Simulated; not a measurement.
# TiF2O2, a composed functional: a self-consistent calculation at fixed positions

Program: an electronic-structure code (development build), plane waves with its own PAW datasets. The system is an isolated atom, molecule or cluster in a periodic box.

## Input

Lengths are in Å, energies in eV and positions fractional. Keys for the starting density, mixing and convergence are left out.

```yaml
crystal:
  lattice:
    - [12.596606, 0.0, 0.0]
    - [0.0, 13.508547, 0.0]
    - [0.0, 0.0, 12.856883]
  atoms:
    - { symbol: Ti, position: [0.504592088, 0.498622545, 0.519265583] }
    - { symbol: F, position: [0.434204347, 0.628537868, 0.568703378] }
    - { symbol: F, position: [0.398354433, 0.371462132, 0.501643852] }
    - { symbol: O, position: [0.601645567, 0.456963676, 0.609709914] }
    - { symbol: O, position: [0.569298172, 0.51530856, 0.390290086] }
kpoints:
  mp_grid: { grid: [1, 1, 1], shift: [0, 0, 0] }
magnetization:
  spin_polarized: false
scf:
  occupations: { method: gaussian, width: 0.1341 }
hamiltonian:
  pseudopotentials: { kind: paw }
  xc: { exchange: pbe, correlation: pbe, exx: { coeff: 0.347 } }
basis:
  ecutwfc: 420
```

## Result

- Free energy: -5243.8746 eV per cell, -1048.7749 eV per atom (its zero depends on the PAW datasets)
- Valence electrons: 38
- k-points at the start of the run: 1
- Spin: not polarised

Electrons near each atom are the smooth valence density's integral over a sphere (radii in Å: Ti 1.40, F 0.96, O 0.95). The spheres may overlap, only waves up to 11 Å⁻¹ are summed, and the values aren't ionic charges.

| Atom | Electrons |
|---|---|
| Ti 1 | 11.32 |
| F 2 | 6.65 |
| F 3 | 6.60 |
| O 4 | 5.40 |
| O 5 | 5.32 |

Long-wave Fourier components of the smooth valence density, as its integral over the cell times exp(-iG·r), in electrons:

| h k l | d, Å | Re | Im |
|---|---|---|---|
| 0 1 0 | 13.508 | -32.5 | -1.14 |
| 0 0 1 | 12.857 | -33.7 | 4.42 |
| 1 0 0 | 12.597 | -33.4 | -0.75 |
| 0 1 1 | 9.313 | 27.9 | -1.91 |
| 0 1 -1 | 9.313 | 29.4 | 4.63 |
| 1 1 0 | 9.213 | 28.4 | -1.02 |
| 1 -1 0 | 9.213 | 29.0 | -1.57 |
| 1 0 1 | 8.998 | 30.2 | -1.77 |
| 1 0 -1 | 8.998 | 29.1 | 5.55 |
| 1 1 1 | 7.489 | -24.2 | 3.79 |
| 1 1 -1 | 7.489 | -25.3 | -4.65 |
| 1 -1 1 | 7.489 | -27.0 | 1.70 |
| 1 -1 -1 | 7.489 | -25.0 | -0.46 |
| 0 2 0 | 6.754 | 19.7 | 2.05 |

This state isn't known to be the ground state.
